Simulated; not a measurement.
# Cr2Cl4, PBE: a self-consistent calculation at fixed positions

Program: an electronic-structure code (development build), plane waves with its own PAW datasets. The cell matches entry 9009085 of the Crystallography Open Database, at 0.996 times its volume per atom.

## Input

Lengths are in Å, energies in eV and positions fractional. Keys for the starting density, mixing and convergence are left out.

```yaml
crystal:
  lattice:
    - [5.966757, 0.0, 0.0]
    - [0.0, 6.615969, 0.0]
    - [0.0, 0.0, 3.483771]
  atoms:
    - { symbol: Cr, position: [0.0, 0.0, 0.0] }
    - { symbol: Cr, position: [0.5, 0.5, 0.5] }
    - { symbol: Cl, position: [0.278, 0.362, 0.0] }
    - { symbol: Cl, position: [0.722, 0.638, 0.0] }
    - { symbol: Cl, position: [0.778, 0.138, 0.5] }
    - { symbol: Cl, position: [0.222, 0.862, 0.5] }
kpoints:
  mp_grid: { grid: [3, 3, 5], shift: [0.0, 0.5, 0.0] }
magnetization:
  spin_polarized: false
scf:
  occupations: { method: fermi_dirac }
  lower_state_search: "off"
hamiltonian:
  pseudopotentials: { kind: paw }
  xc: pbe
basis:
  ecutwfc: 420
```

## Result

- Free energy: -11075.0153 eV per cell, -1845.8359 eV per atom (its zero depends on the PAW datasets)
- Energy extrapolated to zero smearing: -11074.7472 eV per cell
- Valence electrons: 56
- k-points at the start of the run: 12
- Spin: not polarised

Electrons near each atom are the smooth valence density's integral over a sphere (radii in Å: Cr 1.40, Cl 1.28). The spheres may overlap, only waves up to 11 Å⁻¹ are summed, and the values aren't ionic charges.

| Atom | Electrons |
|---|---|
| Cr 1 | 13.13 |
| Cr 2 | 13.13 |
| Cl 3 | 6.24 |
| Cl 4 | 6.24 |
| Cl 5 | 6.24 |
| Cl 6 | 6.24 |

Long-wave Fourier components of the smooth valence density, as its integral over the cell times exp(-iG·r), in electrons:

| h k l | d, Å | Re | Im |
|---|---|---|---|
| 1 1 0 | 4.431 | 24.8 | 0.00 |
| 1 -1 0 | 4.431 | 24.8 | 0.00 |
| 0 2 0 | 3.308 | 17.4 | 0.00 |
| 0 1 1 | 3.083 | 9.55 | 0.00 |
| 0 1 -1 | 3.083 | 9.55 | 0.00 |
| 1 0 1 | 3.009 | 16.2 | 0.00 |
| 1 0 -1 | 3.009 | 16.2 | 0.00 |
| 2 0 0 | 2.983 | 5.76 | 0.00 |
| 1 2 0 | 2.893 | 12.9 | 0.00 |
| 1 -2 0 | 2.893 | -12.9 | 0.00 |
| 1 1 1 | 2.739 | -9.00 | 0.00 |
| 1 1 -1 | 2.739 | -9.00 | 0.00 |
| 1 -1 1 | 2.739 | 9.00 | 0.00 |
| 1 -1 -1 | 2.739 | 9.00 | 0.00 |

This state isn't known to be the ground state.
